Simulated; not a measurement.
# O2Cl2Cr2, a composed functional: a self-consistent calculation at fixed positions

Program: an electronic-structure code (development build), plane waves with its own PAW datasets. The cell is a known structure type with other elements put in, at an estimated volume. It was generated, and needn't be a real material.

## Input

Lengths are in Å, energies in eV and positions fractional. Keys for the starting density, mixing and convergence are left out.

```yaml
crystal:
  lattice:
    - [3.707731, 0.0, 0.0]
    - [0.0, 3.291517, 0.0]
    - [0.0, 0.0, 7.878683]
  atoms:
    - { symbol: O, position: [0.75, 0.75, 0.9446] }
    - { symbol: O, position: [0.25, 0.25, 0.0554] }
    - { symbol: Cl, position: [0.25, 0.25, 0.66804] }
    - { symbol: Cl, position: [0.75, 0.75, 0.33196] }
    - { symbol: Cr, position: [0.25, 0.75, 0.88068], spin: 3.0 }
    - { symbol: Cr, position: [0.75, 0.25, 0.11932], spin: 3.0 }
kpoints:
  mp_grid: { grid: [3, 3, 1], shift: [0, 0, 0] }
magnetization:
  spin_polarized: true
scf:
  occupations: { method: cold, width: 0.0169 }
hamiltonian:
  pseudopotentials: { kind: paw }
  xc: { preset: r2scan0, exx: 0.193 }
basis:
  ecutwfc: 500
```

## Result

The hybrid ran on the mesh above. Its free energy and density were then corrected to a 5×6×3 mesh, by adding the change that an r2SCAN run showed between the two meshes.

- Free energy: -10073.3029 eV per cell, -1678.8838 eV per atom (its zero depends on the PAW datasets)
- Valence electrons: 54
- k-points at the start of the run: 4
- Spin: collinear
- Total spin moment of the cell: about 6.0 μB

Electrons near each atom are the smooth valence density's integral over a sphere (radii in Å: O 0.95, Cl 1.28, Cr 1.40). The spheres may overlap, only waves up to 11 Å⁻¹ are summed, and the values aren't ionic charges. The spin moments are the program's own, from other spheres that don't overlap.

| Atom | Electrons | Spin moment, μB |
|---|---|---|
| O 1 | 5.81 | 0.01 |
| O 2 | 5.81 | 0.01 |
| Cl 3 | 6.29 | -0.01 |
| Cl 4 | 6.29 | -0.01 |
| Cr 5 | 13.66 | 2.44 |
| Cr 6 | 13.66 | 2.44 |

Long-wave Fourier components of the smooth valence density, as its integral over the cell times exp(-iG·r), in electrons:

| h k l | d, Å | Re | Im |
|---|---|---|---|
| 0 0 1 | 7.879 | 23.5 | 0.00 |
| 0 0 2 | 3.939 | 4.47 | 0.00 |
| 1 0 1 | 3.355 | 17.1 | 0.00 |
| 1 0 -1 | 3.355 | -17.1 | 0.00 |
| 0 1 1 | 3.037 | -9.49 | 0.00 |
| 0 1 -1 | 3.037 | 9.49 | 0.00 |
| 1 0 2 | 2.700 | 6.81 | 0.00 |
| 1 0 -2 | 2.700 | -6.81 | 0.00 |
| 0 0 3 | 2.626 | -0.81 | 0.00 |
| 0 1 2 | 2.526 | -25.9 | 0.00 |
| 0 1 -2 | 2.526 | 25.9 | 0.00 |
| 1 1 0 | 2.462 | 3.33 | 0.00 |
| 1 -1 0 | 2.462 | -3.33 | 0.00 |
| 1 1 1 | 2.349 | 6.46 | 0.00 |

This state isn't known to be the ground state. A hybrid can settle in a wrong state on a partly filled d or f shell, so these values are doubtful.
